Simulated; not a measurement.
# ThCl6Cs2, PBE: a self-consistent calculation at fixed positions

Program: an electronic-structure code (development build), plane waves with its own PAW datasets. The cell is strained, with displaced atoms. It was generated, and needn't be a real material.

## Input

Lengths are in Å, energies in eV and positions fractional. Keys for the starting density, mixing and convergence are left out.

```yaml
crystal:
  lattice:
    - [7.494782, 0.147247, -0.13048]
    - [-3.619871, 6.383632, -0.103132]
    - [-0.103472, -0.154177, 5.966333]
  atoms:
    - { symbol: Th, position: [0.02793, 0.003759, 0.998211] }
    - { symbol: Cl, position: [0.168657, 0.812901, 0.239898] }
    - { symbol: Cl, position: [0.188756, 0.366249, 0.262752] }
    - { symbol: Cl, position: [0.635254, 0.83819, 0.231135] }
    - { symbol: Cl, position: [0.765387, 0.145546, 0.706731] }
    - { symbol: Cl, position: [0.344286, 0.13662, 0.819356] }
    - { symbol: Cl, position: [0.864794, 0.662152, 0.795994] }
    - { symbol: Cs, position: [0.335576, 0.633891, 0.741215] }
    - { symbol: Cs, position: [0.704268, 0.400865, 0.285308] }
kpoints:
  mp_grid: { grid: [3, 3, 3], shift: [0.0, 0.0, 0.5] }
magnetization:
  spin_polarized: false
scf:
  occupations: { method: cold, width: 0.13 }
  lower_state_search: "off"
hamiltonian:
  pseudopotentials: { kind: paw }
  xc: pbe
basis:
  ecutwfc: 420
```

## Result

- Free energy: -31069.9194 eV per cell, -3452.2133 eV per atom (its zero depends on the PAW datasets)
- Energy extrapolated to zero smearing: -31069.9194 eV per cell
- Valence electrons: 72
- k-points at the start of the run: 14
- Spin: not polarised

Electrons near each atom are the smooth valence density's integral over a sphere (radii in Å: Th 1.40, Cl 1.28, Cs 1.40). The spheres may overlap, only waves up to 11 Å⁻¹ are summed, and the values aren't ionic charges.

| Atom | Electrons |
|---|---|
| Th 1 | 8.68 |
| Cl 2 | 6.28 |
| Cl 3 | 6.24 |
| Cl 4 | 6.20 |
| Cl 5 | 6.19 |
| Cl 6 | 6.36 |
| Cl 7 | 6.34 |
| Cs 8 | 6.69 |
| Cs 9 | 6.70 |

Long-wave Fourier components of the smooth valence density, as its integral over the cell times exp(-iG·r), in electrons:

| h k l | d, Å | Re | Im |
|---|---|---|---|
| 1 0 0 | 6.585 | 5.85 | -1.53 |
| 0 1 0 | 6.447 | 4.95 | 2.93 |
| 1 -1 0 | 6.370 | 4.08 | -2.09 |
| 0 0 1 | 5.958 | 9.94 | -0.83 |
| 1 0 -1 | 4.544 | 7.28 | -2.66 |
| 0 1 -1 | 4.491 | 6.67 | -0.83 |
| 1 -1 -1 | 4.358 | 7.20 | -3.28 |
| 1 -1 1 | 4.345 | 10.3 | -6.20 |
| 1 0 1 | 4.301 | 5.09 | -4.50 |
| 0 1 1 | 4.269 | 9.86 | 5.13 |
| 1 1 0 | 3.790 | 3.70 | 1.03 |
| 2 -1 0 | 3.744 | 5.86 | -8.15 |
| 1 -2 0 | 3.668 | 3.46 | -0.55 |
| 2 0 0 | 3.292 | -11.9 | -2.20 |

This state isn't known to be the ground state.
